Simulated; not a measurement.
# Hf2W4, a composed functional: a self-consistent calculation at fixed positions

Program: an electronic-structure code (development build), plane waves with its own PAW datasets. The cell is a slab in vacuum. It was generated, and needn't be a real material.

## Input

Lengths are in Å, energies in eV and positions fractional. Keys for the starting density, mixing and convergence are left out.

```yaml
crystal:
  lattice:
    - [5.538559, 0.0, 0.0]
    - [0.105436, 5.499146, 0.0]
    - [0.0, 0.0, 11.57358]
  atoms:
    - { symbol: Hf, position: [0.691399, 0.344696, 0.200967] }
    - { symbol: Hf, position: [0.192251, 0.32136, 0.036294] }
    - { symbol: W, position: [0.191167, 0.080226, 0.292047] }
    - { symbol: W, position: [0.454626, 0.819945, 0.120493] }
    - { symbol: W, position: [0.174892, 0.577619, 0.282349] }
    - { symbol: W, position: [0.927605, 0.811973, 0.124701] }
kpoints:
  mp_grid: { grid: [3, 4, 1], shift: [0.5, 0.0, 0.0] }
magnetization:
  spin_polarized: false
scf:
  occupations: { method: gaussian, width: 0.1393 }
  lower_state_search: "off"
hamiltonian:
  pseudopotentials: { kind: paw }
  xc: { exchange: { slater: 0.55, rpbe: 0.45 }, correlation: pbe }
basis:
  ecutwfc: 420
```

## Result

- Free energy: -71889.8420 eV per cell, -11981.6403 eV per atom (its zero depends on the PAW datasets)
- Energy extrapolated to zero smearing: -71889.7920 eV per cell
- Valence electrons: 108
- k-points at the start of the run: 7
- Spin: not polarised

Electrons near each atom are the smooth valence density's integral over a sphere (radii in Å: Hf 1.40, W 1.40). The spheres may overlap, only waves up to 11 Å⁻¹ are summed, and the values aren't ionic charges.

| Atom | Electrons |
|---|---|
| Hf 1 | 23.69 |
| Hf 2 | 23.65 |
| W 3 | 12.17 |
| W 4 | 12.23 |
| W 5 | 12.30 |
| W 6 | 12.30 |

Long-wave Fourier components of the smooth valence density, as its integral over the cell times exp(-iG·r), in electrons:

| h k l | d, Å | Re | Im |
|---|---|---|---|
| 0 0 1 | 11.574 | 45.1 | -74.2 |
| 0 0 2 | 5.787 | -18.2 | -36.4 |
| 1 0 0 | 5.537 | 8.34 | -18.6 |
| 0 1 0 | 5.499 | -13.3 | -18.1 |
| 1 0 1 | 4.995 | -0.67 | -10.6 |
| 1 0 -1 | 4.995 | 5.66 | -5.40 |
| 0 1 1 | 4.967 | -15.3 | -1.92 |
| 0 1 -1 | 4.967 | 0.93 | -18.1 |
| 1 0 2 | 4.001 | 16.3 | -11.9 |
| 1 0 -2 | 4.001 | -6.64 | -21.7 |
| 0 1 2 | 3.986 | 2.01 | 1.49 |
| 0 1 -2 | 3.986 | 2.15 | -6.13 |
| 1 1 0 | 3.940 | -3.57 | -2.60 |
| 1 -1 0 | 3.865 | 2.60 | -1.77 |

This state isn't known to be the ground state.
